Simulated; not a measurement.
# Si2Ir2Nd, a composed functional: a self-consistent calculation at fixed positions

Program: an electronic-structure code (development build), plane waves with its own PAW datasets. The cell matches entry 1539467 of the Crystallography Open Database, at 0.960 times its volume per atom.

## Input

Lengths are in Å, energies in eV and positions fractional. Keys for the starting density, mixing and convergence are left out.

```yaml
crystal:
  lattice:
    - [-2.01161601, 2.01161601, 4.98069809]
    - [2.01161601, -2.01161601, 4.98069809]
    - [2.01161601, 2.01161601, -4.98069809]
  atoms:
    - { symbol: Si, position: [0.375, 0.375, 0.0] }
    - { symbol: Si, position: [0.625, 0.625, 0.0] }
    - { symbol: Ir, position: [0.75, 0.25, 0.5] }
    - { symbol: Ir, position: [0.25, 0.75, 0.5] }
    - { symbol: Nd, position: [0.0, 0.0, 0.0] }
kpoints:
  mp_grid: { grid: [3, 3, 4], shift: [0, 0, 0] }
magnetization:
  spin_polarized: false
scf:
  occupations: { method: fermi_dirac }
hamiltonian:
  pseudopotentials: { kind: paw }
  xc:
    exchange: pbe
    correlation: pbe
    exx: { coeff: 0.179, omega: 0.162 }
basis:
  ecutwfc: 420
```

## Result

The hybrid ran on the mesh above. Its free energy and density were then corrected to a 5×5×6 mesh, by adding the change that a PBE run showed between the two meshes.

- Free energy: -32480.7994 eV per cell, -6496.1599 eV per atom (its zero depends on the PAW datasets)
- Valence electrons: 56
- Spin: not polarised

Electrons near each atom are the smooth valence density's integral over a sphere (radii in Å: Si 1.40, Ir 1.40, Nd 1.40). The spheres may overlap, only waves up to 11 Å⁻¹ are summed, and the values aren't ionic charges.

| Atom | Electrons |
|---|---|
| Si 1 | 4.19 |
| Si 2 | 4.19 |
| Ir 3 | 16.41 |
| Ir 4 | 16.41 |
| Nd 5 | 11.57 |

Long-wave Fourier components of the smooth valence density, as its integral over the cell times exp(-iG·r), in electrons:

| h k l | d, Å | Re | Im |
|---|---|---|---|
| 1 1 -1 | 4.981 | -17.5 | 0.00 |
| 0 1 0 | 3.731 | 5.79 | 0.00 |
| 0 1 -1 | 3.731 | 5.79 | 0.00 |
| 1 0 0 | 3.731 | 5.80 | 0.00 |
| 1 0 -1 | 3.731 | 5.79 | 0.00 |
| 0 0 1 | 2.845 | -11.1 | 0.00 |
| 1 -1 0 | 2.845 | -11.1 | 0.00 |
| 1 2 -2 | 2.561 | 6.04 | 0.00 |
| 1 2 -1 | 2.561 | 6.03 | 0.00 |
| 2 1 -2 | 2.561 | 6.04 | 0.00 |
| 2 1 -1 | 2.561 | 6.06 | 0.00 |
| 2 2 -2 | 2.490 | 19.7 | 0.00 |
| 0 2 -1 | 2.470 | 20.7 | 0.00 |
| 1 1 0 | 2.470 | 20.7 | 0.00 |

This state isn't known to be the ground state.
